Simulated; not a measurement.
# V2O2Cl2, HSE06: a self-consistent calculation at fixed positions

Program: an electronic-structure code (development build), plane waves with its own PAW datasets. The cell is a known structure type with other elements put in, at an estimated volume. It was generated, and needn't be a real material.

## Input

Lengths are in Å, energies in eV and positions fractional. Keys for the starting density, mixing and convergence are left out.

```yaml
crystal:
  lattice:
    - [3.64194, 0.0, 0.0]
    - [0.0, 3.631879, 0.0]
    - [0.0, 0.0, 7.716485]
  atoms:
    - { symbol: V, position: [0.0, 0.5, 0.07], spin: 2.0 }
    - { symbol: V, position: [0.5, 0.0, 0.93], spin: -2.0 }
    - { symbol: O, position: [0.0, 0.0, 0.94], spin: 0.0 }
    - { symbol: O, position: [0.5, 0.5, 0.06], spin: 0.0 }
    - { symbol: Cl, position: [0.0, 0.0, 0.3], spin: 0.0 }
    - { symbol: Cl, position: [0.5, 0.5, 0.7], spin: 0.0 }
kpoints:
  mp_grid: { grid: [5, 5, 3], shift: [0, 0, 0] }
magnetization:
  spin_polarized: true
scf:
  occupations: { method: fermi_dirac, width: 0.1306 }
hamiltonian:
  pseudopotentials: { kind: paw }
  xc: hse06
basis:
  ecutwfc: 420
```

## Result

- Free energy: -9122.9210 eV per cell, -1520.4868 eV per atom (its zero depends on the PAW datasets)
- Energy extrapolated to zero smearing: -9122.8842 eV per cell
- Valence electrons: 52
- k-points at the start of the run: 18
- Spin: collinear
- Total spin moment of the cell: about 0.0 μB

Electrons near each atom are the smooth valence density's integral over a sphere (radii in Å: V 1.40, O 0.95, Cl 1.28). The spheres may overlap, only waves up to 11 Å⁻¹ are summed, and the values aren't ionic charges. The spin moments are the program's own, from other spheres that don't overlap.

| Atom | Electrons | Spin moment, μB |
|---|---|---|
| V 1 | 13.04 | 1.34 |
| V 2 | 13.04 | -1.33 |
| O 3 | 5.90 | 0.09 |
| O 4 | 5.90 | -0.09 |
| Cl 5 | 6.22 | -0.03 |
| Cl 6 | 6.22 | 0.03 |

Long-wave Fourier components of the smooth valence density, as its integral over the cell times exp(-iG·r), in electrons:

| h k l | d, Å | Re | Im |
|---|---|---|---|
| 0 0 1 | 7.716 | 28.1 | 0.00 |
| 0 0 2 | 3.858 | 11.9 | 0.00 |
| 1 0 1 | 3.293 | 0.00 | -11.4 |
| 1 0 -1 | 3.293 | 0.00 | 11.4 |
| 0 1 1 | 3.286 | 0.00 | 3.32 |
| 0 1 -1 | 3.286 | 0.00 | -3.32 |
| 1 0 2 | 2.648 | 0.00 | -2.77 |
| 1 0 -2 | 2.648 | 0.00 | 2.77 |
| 0 1 2 | 2.644 | 0.00 | 20.5 |
| 0 1 -2 | 2.644 | 0.00 | -20.5 |
| 0 0 3 | 2.572 | 11.4 | 0.00 |
| 1 1 0 | 2.572 | -1.18 | 0.00 |
| 1 -1 0 | 2.572 | -1.18 | 0.00 |
| 1 1 1 | 2.440 | -6.96 | 0.00 |

A later search on this cell and these settings reached a state 24 meV per atom lower, so the state above isn't the ground state. A hybrid can settle in a wrong state on a partly filled d or f shell, so these values are doubtful.
